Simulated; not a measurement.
# Pd5Ce, PBE: a self-consistent calculation at fixed positions

Program: an electronic-structure code (development build), plane waves with its own PAW datasets. The cell is a known structure type with other elements put in, then strained and with its atoms displaced. It was generated, and needn't be a real material.

## Input

Lengths are in Å, energies in eV and positions fractional. Keys for the starting density, mixing and convergence are left out.

```yaml
crystal:
  lattice:
    - [5.338925, 0.012359, 0.033154]
    - [-2.658759, 4.599844, -0.004806]
    - [0.027061, 0.011094, 4.390955]
  atoms:
    - { symbol: Pd, position: [0.430607, 0.002711, 0.446455] }
    - { symbol: Pd, position: [0.533147, 0.541601, 0.463397] }
    - { symbol: Pd, position: [0.992557, 0.513584, 0.469954] }
    - { symbol: Ce, position: [0.985894, 0.025396, 0.009589] }
    - { symbol: Pd, position: [0.349592, 0.65834, 0.007771] }
    - { symbol: Pd, position: [0.668949, 0.363351, 0.037539] }
kpoints:
  mp_grid: { grid: [4, 4, 4], shift: [0.5, 0.0, 0.0] }
magnetization:
  spin_polarized: false
scf:
  occupations: { method: fermi_dirac }
  lower_state_search: "off"
hamiltonian:
  pseudopotentials: { kind: paw }
  xc: pbe
basis:
  ecutwfc: 420
```

## Result

- Free energy: -41441.3650 eV per cell, -6906.8942 eV per atom (its zero depends on the PAW datasets)
- Energy extrapolated to zero smearing: -41441.2158 eV per cell
- Valence electrons: 102
- k-points at the start of the run: 32
- Spin: not polarised

Electrons near each atom are the smooth valence density's integral over a sphere (radii in Å: Pd 1.40, Ce 1.40). The spheres may overlap, only waves up to 11 Å⁻¹ are summed, and the values aren't ionic charges.

| Atom | Electrons |
|---|---|
| Pd 1 | 17.49 |
| Pd 2 | 17.61 |
| Pd 3 | 17.52 |
| Ce 4 | 9.26 |
| Pd 5 | 17.49 |
| Pd 6 | 17.61 |

Long-wave Fourier components of the smooth valence density, as its integral over the cell times exp(-iG·r), in electrons:

| h k l | d, Å | Re | Im |
|---|---|---|---|
| 1 0 0 | 4.628 | -21.5 | -0.91 |
| 1 -1 0 | 4.610 | -16.3 | -5.88 |
| 0 1 0 | 4.606 | -24.5 | 4.84 |
| 0 0 1 | 4.391 | -6.14 | -15.4 |
| 1 0 1 | 3.207 | 3.20 | 8.31 |
| 1 -1 1 | 3.192 | 2.82 | 11.5 |
| 0 1 1 | 3.186 | 1.57 | -0.64 |
| 0 1 -1 | 3.170 | 3.26 | -6.23 |
| 1 -1 -1 | 3.167 | 10.7 | 3.43 |
| 1 0 -1 | 3.164 | 1.10 | -2.72 |
| 2 -1 0 | 2.669 | 9.74 | 8.08 |
| 1 1 0 | 2.667 | 13.5 | -11.5 |
| 1 -2 0 | 2.656 | 14.1 | -2.79 |
| 2 0 0 | 2.314 | 17.9 | 5.42 |

This state isn't known to be the ground state.
